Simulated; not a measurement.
# SnTe4, r2SCAN: a self-consistent calculation at fixed positions

Program: an electronic-structure code (development build), plane waves with its own PAW datasets. The cell is a known structure type with other elements put in, at an estimated volume. It was generated, and needn't be a real material.

## Input

Lengths are in Å, energies in eV and positions fractional. Keys for the starting density, mixing and convergence are left out.

```yaml
crystal:
  lattice:
    - [0.0, 5.376407, 0.0]
    - [5.376407, 0.0, 0.0]
    - [2.688203, 2.688203, -5.263569]
  atoms:
    - { symbol: Sn, position: [0.0, 0.0, 0.0] }
    - { symbol: Te, position: [0.237, 0.237, 0.526] }
    - { symbol: Te, position: [0.763, 0.763, 0.474] }
    - { symbol: Te, position: [0.5, 0.0, 0.0] }
    - { symbol: Te, position: [0.0, 0.5, 0.0] }
kpoints:
  mp_grid: { grid: [4, 4, 4], shift: [0.0, 0.0, 0.0] }
magnetization:
  spin_polarized: false
scf:
  occupations: { method: methfessel_paxton, width: 0.0727 }
  lower_state_search: "off"
hamiltonian:
  pseudopotentials: { kind: paw }
  xc: r2scan
basis:
  ecutwfc: 500
```

## Result

- Free energy: -34013.5961 eV per cell, -6802.7192 eV per atom (its zero depends on the PAW datasets)
- Energy extrapolated to zero smearing: -34013.5951 eV per cell
- Valence electrons: 78
- k-points at the start of the run: 13
- Spin: not polarised

Electrons near each atom are the smooth valence density's integral over a sphere (radii in Å: Sn 1.40, Te 1.40). The spheres may overlap, only waves up to 11 Å⁻¹ are summed, and the values aren't ionic charges.

| Atom | Electrons |
|---|---|
| Sn 1 | 12.75 |
| Te 2 | 14.06 |
| Te 3 | 14.06 |
| Te 4 | 14.15 |
| Te 5 | 14.15 |

Long-wave Fourier components of the smooth valence density, as its integral over the cell times exp(-iG·r), in electrons:

| h k l | d, Å | Re | Im |
|---|---|---|---|
| 0 0 1 | 5.264 | 11.7 | 0.00 |
| 0 1 0 | 4.788 | 12.9 | 0.00 |
| 0 1 1 | 4.788 | 12.9 | 0.00 |
| 1 0 0 | 4.788 | 12.9 | 0.00 |
| 1 0 1 | 4.788 | 12.9 | 0.00 |
| 1 1 1 | 3.802 | 9.54 | 0.00 |
| 1 -1 0 | 3.802 | 9.54 | 0.00 |
| 1 1 0 | 3.082 | -29.7 | 0.00 |
| 1 1 2 | 3.082 | -29.7 | 0.00 |
| 1 -1 1 | 3.082 | -29.7 | 0.00 |
| 1 -1 -1 | 3.082 | -29.7 | 0.00 |
| 1 0 2 | 2.938 | 3.40 | 0.00 |
| 0 1 2 | 2.938 | 3.40 | 0.00 |
| 0 1 -1 | 2.938 | 3.40 | 0.00 |

This state isn't known to be the ground state.
